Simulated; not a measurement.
# H8Pd2Mo4, a composed functional: a self-consistent calculation at fixed positions

Program: an electronic-structure code (development build), plane waves with its own PAW datasets. The cell is a known structure type with other elements put in, then strained and with its atoms displaced. It was generated, and needn't be a real material.

## Input

Lengths are in Å, energies in eV and positions fractional. Keys for the starting density, mixing and convergence are left out.

```yaml
crystal:
  lattice:
    - [3.535075, 4.42615, 0.094191]
    - [3.482796, -4.382608, -0.112681]
    - [0.012732, -0.118636, -4.750451]
  atoms:
    - { symbol: H, position: [0.279924, 0.728294, 0.50497] }
    - { symbol: H, position: [0.715893, 0.290343, 0.001977] }
    - { symbol: H, position: [0.749346, 0.275061, 0.486166] }
    - { symbol: H, position: [0.269767, 0.72703, 0.967278] }
    - { symbol: Pd, position: [0.156855, 0.857713, 0.777585] }
    - { symbol: Pd, position: [0.84263, 0.13714, 0.247271] }
    - { symbol: H, position: [0.907043, 0.651728, 0.754015] }
    - { symbol: H, position: [0.12474, 0.370384, 0.269913] }
    - { symbol: H, position: [0.671611, 0.845505, 0.236436] }
    - { symbol: H, position: [0.333064, 0.127269, 0.71735] }
    - { symbol: Mo, position: [0.658514, 0.975233, 0.716131] }
    - { symbol: Mo, position: [0.354232, 0.067426, 0.25844] }
    - { symbol: Mo, position: [0.928483, 0.65819, 0.247548] }
    - { symbol: Mo, position: [0.055835, 0.334871, 0.72769] }
kpoints:
  mp_grid: { grid: [3, 4, 4], shift: [0.0, 0.0, 0.5] }
magnetization:
  spin_polarized: false
scf:
  occupations: { method: cold, width: 0.0117 }
  lower_state_search: "off"
hamiltonian:
  pseudopotentials: { kind: paw }
  xc: { exchange: r2scan, correlation: pbesol }
basis:
  ecutwfc: 500
```

## Result

- Free energy: -34006.8150 eV per cell, -2429.0582 eV per atom (its zero depends on the PAW datasets)
- Energy extrapolated to zero smearing: -34006.8151 eV per cell
- Valence electrons: 100
- k-points at the start of the run: 24
- Spin: not polarised

Electrons near each atom are the smooth valence density's integral over a sphere (radii in Å: H 0.66, Pd 1.40, Mo 1.40). The spheres may overlap, only waves up to 11 Å⁻¹ are summed, and the values aren't ionic charges.

| Atom | Electrons |
|---|---|
| H 1 | 0.64 |
| H 2 | 0.66 |
| H 3 | 0.77 |
| H 4 | 0.88 |
| Pd 5 | 18.24 |
| Pd 6 | 18.08 |
| H 7 | 0.70 |
| H 8 | 0.64 |
| H 9 | 0.69 |
| H 10 | 0.71 |
| Mo 11 | 12.55 |
| Mo 12 | 12.40 |
| Mo 13 | 12.41 |
| Mo 14 | 12.49 |

Long-wave Fourier components of the smooth valence density, as its integral over the cell times exp(-iG·r), in electrons:

| h k l | d, Å | Re | Im |
|---|---|---|---|
| 1 0 0 | 5.520 | 25.2 | 1.50 |
| 0 1 0 | 5.454 | 29.1 | -2.69 |
| 0 0 1 | 4.746 | -1.60 | -0.47 |
| 1 -1 0 | 4.400 | -20.7 | -0.67 |
| 1 0 -1 | 3.646 | -13.2 | -3.18 |
| 0 1 1 | 3.643 | -10.2 | 3.62 |
| 1 0 1 | 3.554 | 16.1 | -1.22 |
| 0 1 -1 | 3.521 | 9.55 | 2.42 |
| 1 1 0 | 3.509 | -2.06 | 1.83 |
| 1 -1 -1 | 3.308 | 6.32 | -2.06 |
| 1 -1 1 | 3.151 | -4.94 | -6.73 |
| 1 1 1 | 2.829 | 6.38 | 2.08 |
| 1 1 -1 | 2.814 | 2.36 | -2.62 |
| 2 0 0 | 2.760 | -6.13 | 1.44 |

This state isn't known to be the ground state.
